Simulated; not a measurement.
# H2, a composed functional: a self-consistent calculation at fixed positions

Program: an electronic-structure code (development build), plane waves with its own PAW datasets. The cell is strained, with displaced atoms. It was generated, and needn't be a real material.

## Input

Lengths are in Å, energies in eV and positions fractional. Keys for the starting density, mixing and convergence are left out.

```yaml
crystal:
  lattice:
    - [1.034676, 1.782611, -0.026095]
    - [-1.014801, 1.771136, -0.045393]
    - [0.031001, -0.066305, 3.247341]
  atoms:
    - { symbol: H, position: [0.378097, 0.318597, 0.25878] }
    - { symbol: H, position: [0.650723, 0.674824, 0.737563] }
kpoints:
  mp_grid: { grid: [7, 7, 4], shift: [0, 0, 0] }
magnetization:
  spin_polarized: false
scf:
  occupations: { method: fermi_dirac }
hamiltonian:
  pseudopotentials: { kind: paw }
  xc:
    exchange: pbe
    correlation: pbe
    exx: [{ coeff: 0.384, omega: 0.706 }, { coeff: 0.133 }]
basis:
  ecutwfc: 420
```

## Result

The hybrid ran on the mesh above. Its free energy and density were then corrected to a 10×10×6 mesh, by adding the change that a PBE run showed between the two meshes.

- Free energy: -28.2876 eV per cell, -14.1438 eV per atom (its zero depends on the PAW datasets)
- Valence electrons: 2
- k-points at the start of the run: 99
- Spin: not polarised

Electrons near each atom are the smooth valence density's integral over a sphere (radii in Å: H 0.66). The spheres may overlap, only waves up to 11 Å⁻¹ are summed, and the values aren't ionic charges.

| Atom | Electrons |
|---|---|
| H 1 | 0.41 |
| H 2 | 0.41 |

Long-wave Fourier components of the smooth valence density, as its integral over the cell times exp(-iG·r), in electrons:

| h k l | d, Å | Re | Im |
|---|---|---|---|
| 0 0 1 | 3.245 | -0.08 | 0.00 |
| 1 0 0 | 1.784 | -0.30 | 0.03 |
| 1 1 0 | 1.776 | -0.17 | 0.01 |
| 0 1 0 | 1.766 | -0.19 | 0.00 |
| 0 0 2 | 1.623 | -0.34 | -0.01 |
| 1 1 -1 | 1.585 | -0.29 | 0.02 |
| 0 1 -1 | 1.576 | 0.30 | 0.00 |
| 1 0 -1 | 1.566 | 0.26 | -0.03 |
| 1 0 1 | 1.561 | -0.22 | 0.02 |
| 1 1 1 | 1.532 | 0.29 | -0.02 |
| 0 1 1 | 1.528 | -0.26 | -0.01 |
| 1 1 -2 | 1.223 | 0.09 | -0.01 |
| 0 1 -2 | 1.217 | 0.05 | 0.00 |
| 1 0 -2 | 1.202 | 0.09 | -0.01 |

This state isn't known to be the ground state.
